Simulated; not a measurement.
# Te4K4Pb2, PBE: a self-consistent calculation at fixed positions

Program: an electronic-structure code (development build), plane waves with its own PAW datasets. The cell is a known structure type with other elements put in, at an estimated volume. It was generated, and needn't be a real material.

## Input

Lengths are in Å, energies in eV and positions fractional. Keys for the starting density, mixing and convergence are left out.

```yaml
crystal:
  lattice:
    - [0.0, 0.0, 7.161115]
    - [7.791476, 0.0, 0.0]
    - [3.895738, 7.34814, -3.580557]
  atoms:
    - { symbol: Te, position: [0.8911, 0.31, 0.7822] }
    - { symbol: Te, position: [0.1089, 0.69, 0.2178] }
    - { symbol: Te, position: [0.6089, 0.0922, 0.2178] }
    - { symbol: Te, position: [0.3911, 0.9078, 0.7822] }
    - { symbol: K, position: [0.1445, 0.1835, 0.289] }
    - { symbol: K, position: [0.8555, 0.8165, 0.711] }
    - { symbol: K, position: [0.3555, 0.4725, 0.711] }
    - { symbol: K, position: [0.6445, 0.5275, 0.289] }
    - { symbol: Pb, position: [0.25, 0.0, 0.0] }
    - { symbol: Pb, position: [0.75, 0.0, 0.0] }
kpoints:
  mp_grid: { grid: [3, 3, 3], shift: [0.0, 0.0, 0.5] }
magnetization:
  spin_polarized: false
scf:
  occupations: { method: fermi_dirac, width: 0.0491 }
  lower_state_search: "off"
hamiltonian:
  pseudopotentials: { kind: paw }
  xc: pbe
basis:
  ecutwfc: 420
```

## Result

- Free energy: -57889.5808 eV per cell, -5788.9581 eV per atom (its zero depends on the PAW datasets)
- Energy extrapolated to zero smearing: -57889.5808 eV per cell
- Valence electrons: 128
- k-points at the start of the run: 8
- Spin: not polarised

Electrons near each atom are the smooth valence density's integral over a sphere (radii in Å: Te 1.40, K 1.40, Pb 1.40). The spheres may overlap, only waves up to 11 Å⁻¹ are summed, and the values aren't ionic charges.

| Atom | Electrons |
|---|---|
| Te 1 | 14.20 |
| Te 2 | 14.20 |
| Te 3 | 14.20 |
| Te 4 | 14.20 |
| K 5 | 7.80 |
| K 6 | 7.80 |
| K 7 | 7.80 |
| K 8 | 7.80 |
| Pb 9 | 12.16 |
| Pb 10 | 12.16 |

Long-wave Fourier components of the smooth valence density, as its integral over the cell times exp(-iG·r), in electrons:

| h k l | d, Å | Re | Im |
|---|---|---|---|
| 0 0 1 | 7.348 | 28.7 | 0.00 |
| 0 1 0 | 6.884 | 28.7 | 0.00 |
| 0 1 1 | 6.884 | 28.7 | 0.00 |
| 1 1 1 | 4.284 | 23.4 | 0.00 |
| 1 1 -1 | 4.284 | -23.4 | 0.00 |
| 1 -1 0 | 4.284 | -23.4 | 0.00 |
| 1 -1 -2 | 4.284 | 23.4 | 0.00 |
| 0 1 2 | 4.147 | 23.5 | 0.00 |
| 0 1 -1 | 4.147 | 23.5 | 0.00 |
| 0 2 1 | 3.896 | -32.5 | 0.00 |
| 0 0 2 | 3.674 | -43.4 | 0.00 |
| 2 0 -1 | 3.581 | 48.9 | 0.00 |
| 0 2 0 | 3.442 | 13.1 | 0.00 |
| 0 2 2 | 3.442 | 13.1 | 0.00 |

This state isn't known to be the ground state.
